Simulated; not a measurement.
# Fe2O2, r2SCAN +U: a self-consistent calculation at fixed positions

Program: an electronic-structure code (development build), plane waves with its own PAW datasets. The cell is a known structure type with other elements put in, at an estimated volume. It was generated, and needn't be a real material.

## Input

Lengths are in Å, energies in eV and positions fractional. Keys for the starting density, mixing and convergence are left out.

```yaml
crystal:
  lattice:
    - [2.36646795, 2.36646795, 0.0]
    - [-2.36646795, 2.36646795, 0.0]
    - [0.0, 0.0, 4.73293589]
  atoms:
    - { symbol: Fe, position: [0.0, 0.0, 0.0], spin: 4.0 }
    - { symbol: Fe, position: [0.5, 0.5, 0.5], spin: 4.0 }
    - { symbol: O, position: [0.5, 0.0, 0.25] }
    - { symbol: O, position: [0.0, 0.5, 0.75] }
kpoints:
  mp_grid: { grid: [5, 5, 4], shift: [0.0, 0.0, 0.5] }
magnetization:
  spin_polarized: true
scf:
  occupations: { method: fermi_dirac, width: 0.0208 }
hamiltonian:
  pseudopotentials: { kind: paw }
  xc: r2scan
  hubbard:
    projectors: all-electron-ortho-atomic
    sites: [{ species: Fe, l: d, u_eff: 3.84 }]
basis:
  ecutwfc: 500
```

## Result

- Free energy: -10106.7948 eV per cell, -2526.6987 eV per atom (its zero depends on the PAW datasets)
- Energy extrapolated to zero smearing: -10106.7948 eV per cell
- Valence electrons: 44
- k-points at the start of the run: 50 (the crystal's symmetry wasn't imposed)
- Spin: collinear
- Total spin moment of the cell: about 0.0 μB

Electrons near each atom are the smooth valence density's integral over a sphere (radii in Å: Fe 1.40, O 0.95). The spheres may overlap, only waves up to 11 Å⁻¹ are summed, and the values aren't ionic charges. The spin moments are the program's own, from other spheres that don't overlap.

| Atom | Electrons | Spin moment, μB |
|---|---|---|
| Fe 1 | 15.42 | -3.37 |
| Fe 2 | 15.42 | 3.37 |
| O 3 | 5.73 | 0.00 |
| O 4 | 5.73 | 0.00 |

Long-wave Fourier components of the smooth valence density, as its integral over the cell times exp(-iG·r), in electrons:

| h k l | d, Å | Re | Im |
|---|---|---|---|
| 1 0 1 | 2.733 | 21.4 | 8.59 |
| 1 0 -1 | 2.733 | 21.4 | -8.59 |
| 0 1 1 | 2.733 | 21.4 | -8.59 |
| 0 1 -1 | 2.733 | 21.4 | 8.59 |
| 1 1 0 | 2.366 | 12.2 | 0.00 |
| 1 -1 0 | 2.366 | 12.2 | 0.00 |
| 0 0 2 | 2.366 | 12.0 | 0.00 |
| 1 1 1 | 2.117 | 0.21 | 0.00 |
| 1 1 -1 | 2.117 | 0.20 | 0.00 |
| 1 -1 1 | 2.117 | -0.21 | 0.00 |
| 1 -1 -1 | 2.117 | -0.21 | 0.00 |
| 2 0 0 | 1.673 | 18.6 | 0.00 |
| 0 2 0 | 1.673 | 18.6 | 0.00 |
| 1 1 2 | 1.673 | 18.4 | 0.00 |

This state isn't known to be the ground state.
